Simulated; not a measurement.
# In2Nd6, PBE: a self-consistent calculation at fixed positions

Program: an electronic-structure code (development build), plane waves with its own PAW datasets. The cell matches entry 2310950 of the Crystallography Open Database, at 1.022 times its volume per atom.

## Input

Lengths are in Å, energies in eV and positions fractional. Keys for the starting density, mixing and convergence are left out.

```yaml
crystal:
  lattice:
    - [4.96606699, 0.0, 0.0]
    - [0.0, 9.93213397, 0.0]
    - [0.0, 0.0, 4.96606699]
  atoms:
    - { symbol: In, position: [0.0, 0.0, 0.0], spin: 0.0 }
    - { symbol: In, position: [0.0, 0.5, 0.0], spin: 0.0 }
    - { symbol: Nd, position: [0.0, 0.25, 0.5], spin: 3.0 }
    - { symbol: Nd, position: [0.0, 0.75, 0.5], spin: 3.0 }
    - { symbol: Nd, position: [0.5, 0.0, 0.5], spin: 3.0 }
    - { symbol: Nd, position: [0.5, 0.5, 0.5], spin: 3.0 }
    - { symbol: Nd, position: [0.5, 0.25, 0.0], spin: 3.0 }
    - { symbol: Nd, position: [0.5, 0.75, 0.0], spin: 3.0 }
kpoints:
  mp_grid: { grid: [4, 2, 4], shift: [0.5, 0.5, 0.5] }
magnetization:
  spin_polarized: true
scf:
  occupations: { method: fermi_dirac }
hamiltonian:
  pseudopotentials: { kind: paw }
  xc: pbe
basis:
  ecutwfc: 420
```

## Result

- Free energy: -55184.0162 eV per cell, -6898.0020 eV per atom (its zero depends on the PAW datasets)
- Energy extrapolated to zero smearing: -55183.6639 eV per cell
- Valence electrons: 110
- k-points at the start of the run: 16 (the crystal's symmetry wasn't imposed)
- Spin: collinear
- Total spin moment of the cell: about 23.3 μB

Electrons near each atom are the smooth valence density's integral over a sphere (radii in Å: In 1.40, Nd 1.40). The spheres may overlap, only waves up to 11 Å⁻¹ are summed, and the values aren't ionic charges. The spin moments are the program's own, from other spheres that don't overlap.

| Atom | Electrons | Spin moment, μB |
|---|---|---|
| In 1 | 11.51 | -0.08 |
| In 2 | 11.51 | -0.08 |
| Nd 3 | 11.62 | 3.65 |
| Nd 4 | 11.62 | 3.65 |
| Nd 5 | 11.62 | 3.65 |
| Nd 6 | 11.62 | 3.65 |
| Nd 7 | 11.62 | 3.65 |
| Nd 8 | 11.62 | 3.65 |

Long-wave Fourier components of the smooth valence density, as its integral over the cell times exp(-iG·r), in electrons:

| h k l | d, Å | Re | Im |
|---|---|---|---|
| 0 0 1 | 4.966 | 0.46 | 0.00 |
| 1 0 0 | 4.966 | 0.46 | 0.00 |
| 0 2 0 | 4.966 | 0.46 | 0.00 |
| 1 0 1 | 3.511 | 1.67 | 0.00 |
| 1 0 -1 | 3.511 | 1.67 | 0.00 |
| 0 2 1 | 3.511 | 1.67 | 0.00 |
| 0 2 -1 | 3.511 | 1.67 | 0.00 |
| 1 2 0 | 3.511 | 1.67 | 0.00 |
| 1 -2 0 | 3.511 | 1.67 | 0.00 |
| 1 2 1 | 2.867 | 51.5 | 0.00 |
| 1 2 -1 | 2.867 | 51.5 | 0.00 |
| 1 -2 1 | 2.867 | 51.5 | 0.00 |
| 1 -2 -1 | 2.867 | 51.5 | 0.00 |
| 0 0 2 | 2.483 | 42.6 | 0.00 |

This state isn't known to be the ground state. An open f shell has many self-consistent states, and a run often ends in a higher one.
